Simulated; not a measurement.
# Bi2Se2Te, a composed functional: a self-consistent calculation at fixed positions

Program: an electronic-structure code (development build), plane waves with its own PAW datasets. The cell matches entry 9004849 of the Crystallography Open Database, at 1.043 times its volume per atom.

## Input

Lengths are in Å, energies in eV and positions fractional. Keys for the starting density, mixing and convergence are left out.

```yaml
crystal:
  lattice:
    - [4.242695, 0.0, 0.0]
    - [-2.121348, 3.674288, 0.0]
    - [-2.121348, 1.224763, 9.850934]
  atoms:
    - { symbol: Bi, position: [0.39806, 0.60194, 0.19418] }
    - { symbol: Bi, position: [0.60194, 0.39806, 0.80582] }
    - { symbol: Se, position: [0.2116, 0.7884, 0.6348] }
    - { symbol: Se, position: [0.7884, 0.2116, 0.3652] }
    - { symbol: Te, position: [0.0, 0.0, 0.0] }
kpoints:
  mp_grid: { grid: [3, 3, 1], shift: [0, 0, 0] }
magnetization:
  spin_polarized: false
scf:
  occupations: { method: gaussian, width: 0.0651 }
hamiltonian:
  pseudopotentials: { kind: paw }
  xc: { preset: r2scan0, exx: 0.285 }
basis:
  ecutwfc: 500
```

## Result

The hybrid ran on the mesh above. Its free energy and density were then corrected to a 5×5×2 mesh, by adding the change that an r2SCAN run showed between the two meshes.

- Free energy: -42766.9013 eV per cell, -8553.3803 eV per atom (its zero depends on the PAW datasets)
- Valence electrons: 78
- k-points at the start of the run: 4
- Spin: not polarised

Electrons near each atom are the smooth valence density's integral over a sphere (radii in Å: Bi 1.40, Se 1.40, Te 1.40). The spheres may overlap, only waves up to 11 Å⁻¹ are summed, and the values aren't ionic charges.

| Atom | Electrons |
|---|---|
| Bi 1 | 12.60 |
| Bi 2 | 12.60 |
| Se 3 | 14.84 |
| Se 4 | 14.84 |
| Te 5 | 14.22 |

Long-wave Fourier components of the smooth valence density, as its integral over the cell times exp(-iG·r), in electrons:

| h k l | d, Å | Re | Im |
|---|---|---|---|
| 0 0 1 | 9.851 | 4.22 | 0.00 |
| 0 0 2 | 4.926 | -7.83 | 0.00 |
| 0 1 0 | 3.646 | 1.72 | 0.00 |
| 1 0 0 | 3.646 | 1.72 | 0.00 |
| 1 -1 -1 | 3.646 | 1.72 | 0.00 |
| 0 1 1 | 3.566 | -5.32 | 0.00 |
| 1 -1 0 | 3.566 | -5.33 | 0.00 |
| 1 0 -1 | 3.566 | -5.32 | 0.00 |
| 0 1 -1 | 3.290 | 8.94 | 0.00 |
| 1 -1 -2 | 3.290 | 8.94 | 0.00 |
| 1 0 1 | 3.290 | 8.94 | 0.00 |
| 0 0 3 | 3.284 | 14.3 | 0.00 |
| 0 1 2 | 3.120 | 46.8 | 0.00 |
| 1 0 -2 | 3.120 | 46.8 | 0.00 |

This state isn't known to be the ground state.
